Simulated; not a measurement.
# PbO2F, PBE: a self-consistent calculation at fixed positions

Program: an electronic-structure code (development build), plane waves with its own PAW datasets. The system is an isolated atom, molecule or cluster in a periodic box.

## Input

Lengths are in Å, energies in eV and positions fractional. Keys for the starting density, mixing and convergence are left out.

```yaml
crystal:
  lattice:
    - [10.743418, 0.0, 0.0]
    - [0.0, 10.743418, 0.0]
    - [0.0, 0.0, 10.743418]
  atoms:
    - { symbol: Pb, position: [0.5, 0.5, 0.5] }
    - { symbol: O, position: [0.66141046, 0.5, 0.566310131] }
    - { symbol: O, position: [0.41929477, 0.639785559, 0.566310131] }
    - { symbol: F, position: [0.420980374, 0.363133994, 0.564925181] }
kpoints:
  mp_grid: { grid: [1, 1, 1], shift: [0.0, 0.0, 0.0] }
magnetization:
  spin_polarized: true
scf:
  occupations: { method: fermi_dirac, width: 0.0206 }
hamiltonian:
  pseudopotentials: { kind: paw }
  xc: pbe
basis:
  ecutwfc: 420
```

## Result

- Free energy: -13840.2221 eV per cell, -3460.0555 eV per atom (its zero depends on the PAW datasets)
- Energy extrapolated to zero smearing: -13840.2221 eV per cell
- Valence electrons: 33
- k-points at the start of the run: 1
- Spin: collinear
- Total spin moment of the cell: about -1.0 μB

Electrons near each atom are the smooth valence density's integral over a sphere (radii in Å: Pb 1.40, O 0.95, F 0.96). The spheres may overlap, only waves up to 11 Å⁻¹ are summed, and the values aren't ionic charges. The spin moments are the program's own, from other spheres that don't overlap.

| Atom | Electrons | Spin moment, μB |
|---|---|---|
| Pb 1 | 12.89 | -0.01 |
| O 2 | 5.47 | -0.44 |
| O 3 | 5.47 | -0.44 |
| F 4 | 6.76 | 0.01 |

Long-wave Fourier components of the smooth valence density, as its integral over the cell times exp(-iG·r), in electrons:

| h k l | d, Å | Re | Im |
|---|---|---|---|
| 0 0 1 | 10.743 | -30.2 | 7.81 |
| 0 1 0 | 10.743 | -27.1 | -0.63 |
| 1 0 0 | 10.743 | -27.2 | -1.14 |
| 0 1 1 | 7.597 | 25.1 | -5.16 |
| 0 1 -1 | 7.597 | 24.6 | 6.37 |
| 1 0 1 | 7.597 | 25.5 | -4.78 |
| 1 0 -1 | 7.597 | 24.6 | 6.87 |
| 1 1 0 | 7.597 | 21.9 | -0.48 |
| 1 -1 0 | 7.597 | 22.5 | -1.67 |
| 1 1 1 | 6.203 | -20.1 | 4.37 |
| 1 1 -1 | 6.203 | -20.4 | -3.63 |
| 1 -1 1 | 6.203 | -20.2 | 5.71 |
| 1 -1 -1 | 6.203 | -21.5 | -2.70 |
| 0 0 2 | 5.372 | 22.9 | -13.1 |

This state isn't known to be the ground state.
